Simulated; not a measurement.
# Pt4In4Cl4, a composed functional: a self-consistent calculation at fixed positions

Program: an electronic-structure code (development build), plane waves with its own PAW datasets. The cell is a known structure type with other elements put in, at an estimated volume, with no exact symmetry. It was generated, and needn't be a real material.

## Input

Lengths are in Å, energies in eV and positions fractional. Keys for the starting density, mixing and convergence are left out.

```yaml
crystal:
  lattice:
    - [7.12861156, 0.127261, -0.05990727]
    - [0.07642651, 4.39205847, -0.06732186]
    - [-0.06876195, -0.12866822, 8.01085673]
  atoms:
    - { symbol: Pt, position: [0.266509, 0.216857, 0.369387] }
    - { symbol: Pt, position: [0.225774, 0.735762, 0.876755] }
    - { symbol: Pt, position: [0.772956, 0.240311, 0.119096] }
    - { symbol: Pt, position: [0.708298, 0.751563, 0.623505] }
    - { symbol: In, position: [0.160442, 0.222347, 0.06654] }
    - { symbol: In, position: [0.341045, 0.760856, 0.566134] }
    - { symbol: In, position: [0.661691, 0.250295, 0.44254] }
    - { symbol: In, position: [0.833583, 0.742657, 0.933004] }
    - { symbol: Cl, position: [0.026552, 0.234453, 0.674559] }
    - { symbol: Cl, position: [0.440253, 0.743304, 0.176307] }
    - { symbol: Cl, position: [0.522616, 0.240392, 0.816643] }
    - { symbol: Cl, position: [0.965469, 0.751919, 0.303112] }
kpoints:
  mp_grid: { grid: [3, 4, 3], shift: [0.0, 0.5, 0.0] }
magnetization:
  spin_polarized: false
scf:
  occupations: { method: fermi_dirac }
  lower_state_search: "off"
hamiltonian:
  pseudopotentials: { kind: paw }
  xc:
    exchange: { pbe: { weight: 1.0, kappa: 0.993, mu: 0.1676 } }
    correlation: pbesol
basis:
  ecutwfc: 420
```

## Result

- Free energy: -76387.3431 eV per cell, -6365.6119 eV per atom (its zero depends on the PAW datasets)
- Energy extrapolated to zero smearing: -76387.2343 eV per cell
- Valence electrons: 152
- k-points at the start of the run: 18
- Spin: not polarised

Electrons near each atom are the smooth valence density's integral over a sphere (radii in Å: Pt 1.40, In 1.40, Cl 1.28). The spheres may overlap, only waves up to 11 Å⁻¹ are summed, and the values aren't ionic charges.

| Atom | Electrons |
|---|---|
| Pt 1 | 16.91 |
| Pt 2 | 16.88 |
| Pt 3 | 16.87 |
| Pt 4 | 16.97 |
| In 5 | 11.52 |
| In 6 | 11.50 |
| In 7 | 11.47 |
| In 8 | 11.48 |
| Cl 9 | 6.10 |
| Cl 10 | 6.11 |
| Cl 11 | 6.11 |
| Cl 12 | 6.11 |

Long-wave Fourier components of the smooth valence density, as its integral over the cell times exp(-iG·r), in electrons:

| h k l | d, Å | Re | Im |
|---|---|---|---|
| 0 0 1 | 8.007 | 1.01 | 0.20 |
| 1 0 0 | 7.125 | -1.20 | -1.19 |
| 1 0 -1 | 5.366 | 20.5 | 2.06 |
| 1 0 1 | 5.280 | 16.8 | -3.14 |
| 0 1 0 | 4.388 | 5.17 | 0.43 |
| 0 0 2 | 4.004 | 13.7 | -1.86 |
| 0 1 -1 | 3.900 | 32.4 | 3.23 |
| 0 1 1 | 3.799 | -35.6 | -2.84 |
| 1 1 0 | 3.796 | 1.23 | -4.84 |
| 1 -1 0 | 3.680 | -0.58 | -0.72 |
| 2 0 0 | 3.562 | -46.9 | -1.95 |
| 1 0 -2 | 3.515 | -25.8 | 1.21 |
| 1 1 -1 | 3.478 | 11.6 | 4.14 |
| 1 0 2 | 3.466 | 23.9 | 4.15 |

This state isn't known to be the ground state.
